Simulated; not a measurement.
# Ge2S2Co3, PBEsol with spin-orbit coupling: a self-consistent calculation at fixed positions

Program: an electronic-structure code (development build), plane waves with its own PAW datasets. The cell is a known structure type with other elements put in, then strained and with its atoms displaced. It was generated, and needn't be a real material.

## Input

Lengths are in Å, energies in eV and positions fractional. Keys for the starting density, mixing and convergence are left out.

```yaml
crystal:
  lattice:
    - [2.446994, 1.632141, 4.053563]
    - [-2.703553, 1.504218, 4.258783]
    - [-0.239065, -3.078695, 4.135496]
  atoms:
    - { symbol: Ge, position: [0.5365, 0.516479, 0.49926] }
    - { symbol: S, position: [0.207861, 0.235952, 0.22124] }
    - { symbol: S, position: [0.764947, 0.787361, 0.825717] }
    - { symbol: Co, position: [0.520151, 0.386127, 0.057006], spin: 3, spin_axis: [-0.04632, -0.59651, 0.80127] }
    - { symbol: Co, position: [0.045255, 0.48998, 0.516984], spin: 3, spin_axis: [-0.04632, -0.59651, 0.80127] }
    - { symbol: Co, position: [0.525037, 0.994267, 0.489995], spin: 3, spin_axis: [-0.04632, -0.59651, 0.80127] }
    - { symbol: Ge, position: [0.993992, 0.971842, 0.027614] }
kpoints:
  mp_grid: { grid: [4, 4, 4], shift: [0.5, 0.0, 0.0] }
magnetization:
  noncollinear: true
  spin_orbit: true
scf:
  occupations: { method: fermi_dirac }
hamiltonian:
  pseudopotentials: { kind: paw_fr }
  xc: pbesol
basis:
  ecutwfc: 420
```

## Result

- Free energy: -25556.6413 eV per cell, -3650.9488 eV per atom (its zero depends on the PAW datasets)
- Energy extrapolated to zero smearing: -25556.5384 eV per cell
- Valence electrons: 91
- k-points at the start of the run: 64
- Spin: spinor wavefunctions, with every site's spin moment under 0.01 μB

Electrons near each atom are the smooth valence density's integral over a sphere (radii in Å: Ge 1.40, S 1.32, Co 1.39). The spheres may overlap, only waves up to 11 Å⁻¹ are summed, and the values aren't ionic charges.

| Atom | Electrons |
|---|---|
| Ge 1 | 12.84 |
| S 2 | 6.34 |
| S 3 | 5.55 |
| Co 4 | 17.78 |
| Co 5 | 17.10 |
| Co 6 | 17.62 |
| Ge 7 | 12.91 |

Long-wave Fourier components of the smooth valence density, as its integral over the cell times exp(-iG·r), in electrons:

| h k l | d, Å | Re | Im |
|---|---|---|---|
| 0 0 1 | 4.331 | -13.0 | -6.87 |
| 0 1 0 | 4.249 | -9.72 | -6.85 |
| 1 0 0 | 4.216 | -13.1 | 3.13 |
| 1 1 1 | 4.139 | 37.8 | 2.55 |
| 0 1 1 | 3.812 | 2.46 | -6.60 |
| 1 1 0 | 3.740 | -1.70 | 11.3 |
| 1 0 1 | 3.471 | 3.88 | 6.82 |
| 1 0 -1 | 2.710 | 9.95 | -2.50 |
| 1 2 1 | 2.631 | 13.0 | -9.16 |
| 0 1 -1 | 2.595 | 15.1 | -5.70 |
| 1 -1 0 | 2.567 | 6.51 | -4.17 |
| 1 1 2 | 2.566 | 8.35 | -1.26 |
| 2 1 1 | 2.497 | 5.03 | -9.28 |
| 0 1 2 | 2.301 | -12.7 | 3.48 |

This state isn't known to be the ground state.
